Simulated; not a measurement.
# S4Cu2Sc2, r2SCAN +U: a self-consistent calculation at fixed positions

Program: an electronic-structure code (development build), plane waves with its own PAW datasets. The cell matches entry 1527295 of the Crystallography Open Database, at 0.991 times its volume per atom.

## Input

Lengths are in Å, energies in eV and positions fractional. Keys for the starting density, mixing and convergence are left out.

```yaml
crystal:
  lattice:
    - [3.72214915, 0.0, 6.07978612]
    - [-1.86107458, 3.22347309, 0.0]
    - [3.72214915, 0.0, -6.07978612]
  atoms:
    - { symbol: S, position: [0.05465, 0.6667, 0.27865] }
    - { symbol: S, position: [0.55465, 0.6667, 0.77865] }
    - { symbol: S, position: [0.46045, 0.3333, 0.20625] }
    - { symbol: S, position: [0.96045, 0.3333, 0.70625] }
    - { symbol: Cu, position: [0.37295, 0.6667, 0.96035] }
    - { symbol: Cu, position: [0.87295, 0.6667, 0.46035] }
    - { symbol: Sc, position: [0.0, 0.0, 0.0] }
    - { symbol: Sc, position: [0.5, 0.0, 0.5] }
kpoints:
  mp_grid: { grid: [3, 6, 3], shift: [0.5, 0.0, 0.5] }
magnetization:
  spin_polarized: true
scf:
  occupations: { method: fermi_dirac }
hamiltonian:
  pseudopotentials: { kind: paw }
  xc: r2scan
  hubbard:
    projectors: all-electron-ortho-atomic
    sites: [{ species: Cu, l: d, u_eff: 5.98 }]
total_charge: 1
basis:
  ecutwfc: 500
```

## Result

- Free energy: -21185.9721 eV per cell, -2648.2465 eV per atom (its zero depends on the PAW datasets)
- Energy extrapolated to zero smearing: -21185.9273 eV per cell
- Valence electrons: 83
- k-points at the start of the run: 28
- Spin: collinear, with every site's spin moment under 0.01 μB

Electrons near each atom are the smooth valence density's integral over a sphere (radii in Å: S 1.32, Cu 1.40, Sc 1.40). The spheres may overlap, only waves up to 11 Å⁻¹ are summed, and the values aren't ionic charges.

| Atom | Electrons |
|---|---|
| S 1 | 5.43 |
| S 2 | 5.43 |
| S 3 | 5.43 |
| S 4 | 5.43 |
| Cu 5 | 18.70 |
| Cu 6 | 18.70 |
| Sc 7 | 9.46 |
| Sc 8 | 9.46 |

Long-wave Fourier components of the smooth valence density, as its integral over the cell times exp(-iG·r), in electrons:

| h k l | d, Å | Re | Im |
|---|---|---|---|
| 1 0 -1 | 6.080 | -10.4 | -18.3 |
| 1 -1 1 | 3.224 | -7.78 | 26.0 |
| 1 0 1 | 3.224 | -7.76 | -26.0 |
| 0 1 0 | 3.224 | -7.76 | 26.0 |
| 2 0 -2 | 3.040 | 15.6 | 28.2 |
| 0 1 -2 | 2.848 | 19.0 | 27.7 |
| 2 -1 0 | 2.848 | 28.4 | -12.8 |
| 0 0 2 | 2.848 | 28.4 | 12.8 |
| 2 0 0 | 2.848 | 19.0 | 27.7 |
| 1 1 -1 | 2.848 | 28.4 | -12.8 |
| 1 -1 -1 | 2.848 | 19.0 | 27.7 |
| 1 1 -3 | 2.212 | 25.8 | -21.3 |
| 3 -1 -1 | 2.212 | -13.8 | -1.60 |
| 1 0 -3 | 2.212 | -13.8 | -1.59 |

This state isn't known to be the ground state.
